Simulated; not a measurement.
# F4Cs2Tl, RPBE: a self-consistent calculation at fixed positions

Program: an electronic-structure code (development build), plane waves with its own PAW datasets. The cell is a known structure type with other elements put in, then strained and with its atoms displaced. It was generated, and needn't be a real material.

## Input

Lengths are in Å, energies in eV and positions fractional. Keys for the starting density, mixing and convergence are left out.

```yaml
crystal:
  lattice:
    - [0.025285, 4.744539, -0.019343]
    - [4.748007, 0.025285, -0.017341]
    - [2.413507, 2.414875, -7.33636]
  atoms:
    - { symbol: F, position: [0.156622, 0.162854, 0.703812] }
    - { symbol: F, position: [0.834945, 0.850591, 0.287215] }
    - { symbol: Cs, position: [0.352047, 0.328241, 0.28443] }
    - { symbol: Cs, position: [0.618751, 0.66448, 0.722684] }
    - { symbol: F, position: [0.468034, 0.972931, 0.996734] }
    - { symbol: F, position: [0.969321, 0.495715, 0.003515] }
    - { symbol: Tl, position: [0.006696, 0.005455, 0.984995] }
kpoints:
  mp_grid: { grid: [4, 4, 3], shift: [0.5, 0.0, 0.0] }
magnetization:
  spin_polarized: false
scf:
  occupations: { method: fermi_dirac }
  lower_state_search: "off"
hamiltonian:
  pseudopotentials: { kind: paw }
  xc: rpbe
basis:
  ecutwfc: 420
```

## Result

- Free energy: -26065.7279 eV per cell, -3723.6754 eV per atom (its zero depends on the PAW datasets)
- Energy extrapolated to zero smearing: -26065.7083 eV per cell
- Valence electrons: 59
- k-points at the start of the run: 24
- Spin: not polarised

Electrons near each atom are the smooth valence density's integral over a sphere (radii in Å: F 0.96, Cs 1.40, Tl 1.40). The spheres may overlap, only waves up to 11 Å⁻¹ are summed, and the values aren't ionic charges.

| Atom | Electrons |
|---|---|
| F 1 | 6.71 |
| F 2 | 6.67 |
| Cs 3 | 6.71 |
| Cs 4 | 6.71 |
| F 5 | 6.69 |
| F 6 | 6.68 |
| Tl 7 | 11.36 |

Long-wave Fourier components of the smooth valence density, as its integral over the cell times exp(-iG·r), in electrons:

| h k l | d, Å | Re | Im |
|---|---|---|---|
| 0 0 1 | 7.318 | 18.7 | 0.96 |
| 0 1 1 | 4.526 | 9.75 | 1.61 |
| 1 0 1 | 4.524 | 11.9 | 0.22 |
| 0 1 0 | 4.506 | 11.3 | 0.19 |
| 1 0 0 | 4.502 | 9.22 | -0.86 |
| 0 0 2 | 3.659 | 1.88 | 1.31 |
| 1 0 2 | 3.415 | 4.23 | 0.08 |
| 0 1 2 | 3.415 | 2.93 | 2.25 |
| 0 1 -1 | 3.390 | 3.62 | 0.72 |
| 1 0 -1 | 3.387 | 2.78 | -0.06 |
| 1 1 1 | 3.374 | 15.6 | -2.39 |
| 1 -1 0 | 3.338 | 14.9 | 0.12 |
| 1 1 2 | 3.077 | -5.25 | -2.51 |
| 1 1 0 | 3.051 | -10.3 | -3.92 |

This state isn't known to be the ground state.
